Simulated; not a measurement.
# Ba2Cu3O4Br2, PBE: a self-consistent calculation at fixed positions

Program: an electronic-structure code (development build), plane waves with its own PAW datasets. The cell is a known structure type with other elements put in, then strained and with its atoms displaced. It was generated, and needn't be a real material.

## Input

Lengths are in Å, energies in eV and positions fractional. Keys for the starting density, mixing and convergence are left out.

```yaml
crystal:
  lattice:
    - [-0.043122, 5.753266, 0.146595]
    - [5.636014, -0.043122, 0.048239]
    - [2.73608, 2.671622, -7.002106]
  atoms:
    - { symbol: Ba, position: [0.359773, 0.358036, 0.274395] }
    - { symbol: Ba, position: [0.645967, 0.63575, 0.717161] }
    - { symbol: Cu, position: [0.498609, 0.002863, 0.001906] }
    - { symbol: Cu, position: [0.003837, 0.497728, 0.996015] }
    - { symbol: Cu, position: [0.996128, 0.0049, 0.997402] }
    - { symbol: O, position: [0.256112, 0.254068, 0.998782] }
    - { symbol: O, position: [0.253293, 0.75078, 0.002339] }
    - { symbol: O, position: [0.743811, 0.746043, 0.005947] }
    - { symbol: O, position: [0.75047, 0.255753, 0.999711] }
    - { symbol: Br, position: [0.752887, 0.241328, 0.502403] }
    - { symbol: Br, position: [0.243302, 0.743782, 0.505681] }
kpoints:
  mp_grid: { grid: [4, 4, 3], shift: [0.5, 0.5, 0.0] }
magnetization:
  spin_polarized: false
scf:
  occupations: { method: fermi_dirac }
  lower_state_search: "off"
hamiltonian:
  pseudopotentials: { kind: paw }
  xc: pbe
basis:
  ecutwfc: 420
```

## Result

- Free energy: -39616.2536 eV per cell, -3601.4776 eV per atom (its zero depends on the PAW datasets)
- Energy extrapolated to zero smearing: -39616.1851 eV per cell
- Valence electrons: 115
- k-points at the start of the run: 24
- Spin: not polarised

Electrons near each atom are the smooth valence density's integral over a sphere (radii in Å: Ba 1.40, Cu 1.40, O 0.95, Br 1.40). The spheres may overlap, only waves up to 11 Å⁻¹ are summed, and the values aren't ionic charges.

| Atom | Electrons |
|---|---|
| Ba 1 | 7.36 |
| Ba 2 | 7.36 |
| Cu 3 | 18.74 |
| Cu 4 | 18.70 |
| Cu 5 | 18.60 |
| O 6 | 5.60 |
| O 7 | 5.59 |
| O 8 | 5.58 |
| O 9 | 5.61 |
| Br 10 | 6.15 |
| Br 11 | 6.14 |

Long-wave Fourier components of the smooth valence density, as its integral over the cell times exp(-iG·r), in electrons:

| h k l | d, Å | Re | Im |
|---|---|---|---|
| 0 0 1 | 7.092 | 61.9 | 0.51 |
| 1 0 0 | 5.425 | 8.47 | 0.00 |
| 0 1 0 | 5.269 | 8.11 | -1.23 |
| 1 0 1 | 5.233 | 7.71 | 0.69 |
| 0 1 1 | 5.205 | 8.29 | -1.80 |
| 1 -1 0 | 4.056 | -14.4 | 0.90 |
| 1 1 1 | 3.992 | -14.3 | 0.01 |
| 1 0 -1 | 3.747 | 23.2 | -1.37 |
| 0 1 -1 | 3.654 | 23.0 | -0.72 |
| 0 1 2 | 3.591 | 23.8 | -1.06 |
| 1 0 2 | 3.562 | 23.0 | 1.78 |
| 1 -1 -1 | 3.557 | -9.67 | 1.03 |
| 1 1 0 | 3.553 | -9.66 | 0.33 |
| 0 0 2 | 3.546 | 64.9 | -0.35 |

This state isn't known to be the ground state.
